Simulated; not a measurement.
# Au8P12, PBE: a self-consistent calculation at fixed positions

Program: an electronic-structure code (development build), plane waves with its own PAW datasets. The cell is a slab in vacuum. It was generated, and needn't be a real material.

## Input

Lengths are in Å, energies in eV and positions fractional. Keys for the starting density, mixing and convergence are left out.

```yaml
crystal:
  lattice:
    - [5.826283, 0.0, 0.0]
    - [-2.936127, 7.417755, 0.0]
    - [0.0, 0.0, 21.507183]
  atoms:
    - { symbol: Au, position: [0.125008, 0.81766, 0.1713] }
    - { symbol: Au, position: [0.387418, 0.834173, 0.38196] }
    - { symbol: Au, position: [0.308877, 0.230936, 0.179809] }
    - { symbol: Au, position: [0.588989, 0.242923, 0.385306] }
    - { symbol: Au, position: [0.102481, 0.507259, 0.07455] }
    - { symbol: Au, position: [0.363206, 0.530464, 0.291743] }
    - { symbol: Au, position: [0.587387, 0.533866, 0.085956] }
    - { symbol: Au, position: [0.876454, 0.55577, 0.283053] }
    - { symbol: P, position: [0.79889, 0.995056, 0.08314] }
    - { symbol: P, position: [0.046113, 0.031432, 0.296124] }
    - { symbol: P, position: [0.430715, 0.018593, 0.080283] }
    - { symbol: P, position: [0.669985, 0.027276, 0.276344] }
    - { symbol: P, position: [0.993657, 0.265094, 0.150249] }
    - { symbol: P, position: [0.192464, 0.283944, 0.344227] }
    - { symbol: P, position: [0.485599, 0.228098, 0.021483] }
    - { symbol: P, position: [0.732038, 0.263472, 0.217235] }
    - { symbol: P, position: [0.250278, 0.766349, 0.022814] }
    - { symbol: P, position: [0.448207, 0.768307, 0.22276] }
    - { symbol: P, position: [0.712429, 0.749763, 0.148531] }
    - { symbol: P, position: [0.973923, 0.770446, 0.343348] }
kpoints:
  mp_grid: { grid: [4, 3, 1], shift: [0.5, 0.5, 0.0] }
magnetization:
  spin_polarized: false
scf:
  occupations: { method: fermi_dirac }
  lower_state_search: "off"
hamiltonian:
  pseudopotentials: { kind: paw }
  xc: pbe
basis:
  ecutwfc: 420
```

## Result

- Free energy: -114255.4809 eV per cell, -5712.7740 eV per atom (its zero depends on the PAW datasets)
- Energy extrapolated to zero smearing: -114255.3097 eV per cell
- Valence electrons: 212
- k-points at the start of the run: 6
- Spin: not polarised

Electrons near each atom are the smooth valence density's integral over a sphere (radii in Å: Au 1.40, P 1.39). The spheres may overlap, only waves up to 11 Å⁻¹ are summed, and the values aren't ionic charges.

| Atom | Electrons |
|---|---|
| Au 1 | 17.98 |
| Au 2 | 17.71 |
| Au 3 | 18.11 |
| Au 4 | 17.62 |
| Au 5 | 17.97 |
| Au 6 | 18.09 |
| Au 7 | 18.01 |
| Au 8 | 18.07 |
| P 9 | 4.45 |
| P 10 | 4.79 |
| P 11 | 4.95 |
| P 12 | 4.71 |
| P 13 | 5.42 |
| P 14 | 4.83 |
| P 15 | 4.45 |
| P 16 | 4.90 |
| P 17 | 4.50 |
| P 18 | 4.91 |
| P 19 | 5.33 |
| P 20 | 5.13 |

Long-wave Fourier components of the smooth valence density, as the integral over the cell of the density times exp(-iG·r), in electrons:

| h k l | d, Å | Re | Im |
|---|---|---|---|
| 0 0 1 | 21.507 | 31.3 | -155 |
| 0 0 2 | 10.754 | -40.0 | -17.3 |
| 0 1 0 | 7.418 | -32.0 | 8.09 |
| 0 0 3 | 7.169 | 19.3 | -33.0 |
| 0 1 1 | 7.012 | -11.9 | 26.5 |
| 0 1 -1 | 7.012 | -25.2 | -18.8 |
| 0 1 2 | 6.106 | 7.15 | 8.08 |
| 0 1 -2 | 6.106 | 2.92 | -15.3 |
| 1 -1 0 | 5.429 | -15.1 | -22.2 |
| 1 0 0 | 5.417 | -20.5 | -27.4 |
| 0 0 4 | 5.377 | -34.6 | -28.7 |
| 1 -1 1 | 5.264 | -2.68 | 4.48 |
| 1 -1 -1 | 5.264 | 31.7 | -5.59 |
| 1 0 1 | 5.253 | -5.90 | 0.83 |

This state isn't known to be the ground state.
